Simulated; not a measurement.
# C2OH4, r2SCAN: a self-consistent calculation at fixed positions

Program: an electronic-structure code (development build), plane waves with its own PAW datasets. The system is an isolated atom, molecule or cluster in a periodic box.

## Input

Lengths are in Å, energies in eV and positions fractional. Keys for the starting density, mixing and convergence are left out.

```yaml
crystal:
  lattice:
    - [13.645176, 0.0, 0.0]
    - [0.0, 12.645714, 0.0]
    - [0.0, 0.0, 14.020082]
  atoms:
    - { symbol: C, position: [0.477634334, 0.539066173, 0.450977116] }
    - { symbol: C, position: [0.537293572, 0.503038378, 0.525032182] }
    - { symbol: O, position: [0.489668188, 0.479887262, 0.610392319] }
    - { symbol: H, position: [0.506069254, 0.56323183, 0.389607681] }
    - { symbol: H, position: [0.400312275, 0.568048793, 0.470940245] }
    - { symbol: H, position: [0.599687725, 0.477713803, 0.512752264] }
    - { symbol: H, position: [0.439701936, 0.431951207, 0.604218177] }
kpoints:
  mp_grid: { grid: [1, 1, 1], shift: [0.0, 0.0, 0.0] }
magnetization:
  spin_polarized: false
scf:
  occupations: { method: fermi_dirac }
  lower_state_search: "off"
hamiltonian:
  pseudopotentials: { kind: paw }
  xc: r2scan
total_charge: 1
basis:
  ecutwfc: 500
```

## Result

- Free energy: -1124.8913 eV per cell, -160.6988 eV per atom (its zero depends on the PAW datasets)
- Energy extrapolated to zero smearing: -1124.8220 eV per cell
- Valence electrons: 17
- k-points at the start of the run: 1
- Spin: not polarised

Electrons near each atom are the smooth valence density's integral over a sphere (radii in Å: C 1.06, O 0.95, H 0.66). The spheres may overlap, only waves up to 11 Å⁻¹ are summed, and the values aren't ionic charges.

| Atom | Electrons |
|---|---|
| C 1 | 4.39 |
| C 2 | 4.75 |
| O 3 | 5.96 |
| H 4 | 0.99 |
| H 5 | 0.78 |
| H 6 | 1.10 |
| H 7 | 1.15 |

Long-wave Fourier components of the smooth valence density, as its integral over the cell times exp(-iG·r), in electrons:

| h k l | d, Å | Re | Im |
|---|---|---|---|
| 0 0 1 | 14.020 | -14.7 | 3.09 |
| 1 0 0 | 13.645 | -16.1 | -0.28 |
| 0 1 0 | 12.646 | -16.2 | 0.51 |
| 1 0 1 | 9.778 | 13.9 | -2.89 |
| 1 0 -1 | 9.778 | 13.9 | 3.15 |
| 0 1 1 | 9.390 | 15.2 | -3.66 |
| 0 1 -1 | 9.390 | 12.9 | 2.45 |
| 1 1 0 | 9.275 | 15.7 | -0.26 |
| 1 -1 0 | 9.275 | 15.2 | 0.66 |
| 1 1 1 | 7.736 | -14.6 | 3.34 |
| 1 1 -1 | 7.736 | -12.4 | -2.37 |
| 1 -1 1 | 7.736 | -11.9 | 2.51 |
| 1 -1 -1 | 7.736 | -14.2 | -3.73 |
| 0 0 2 | 7.010 | 9.00 | -4.34 |

This state isn't known to be the ground state.
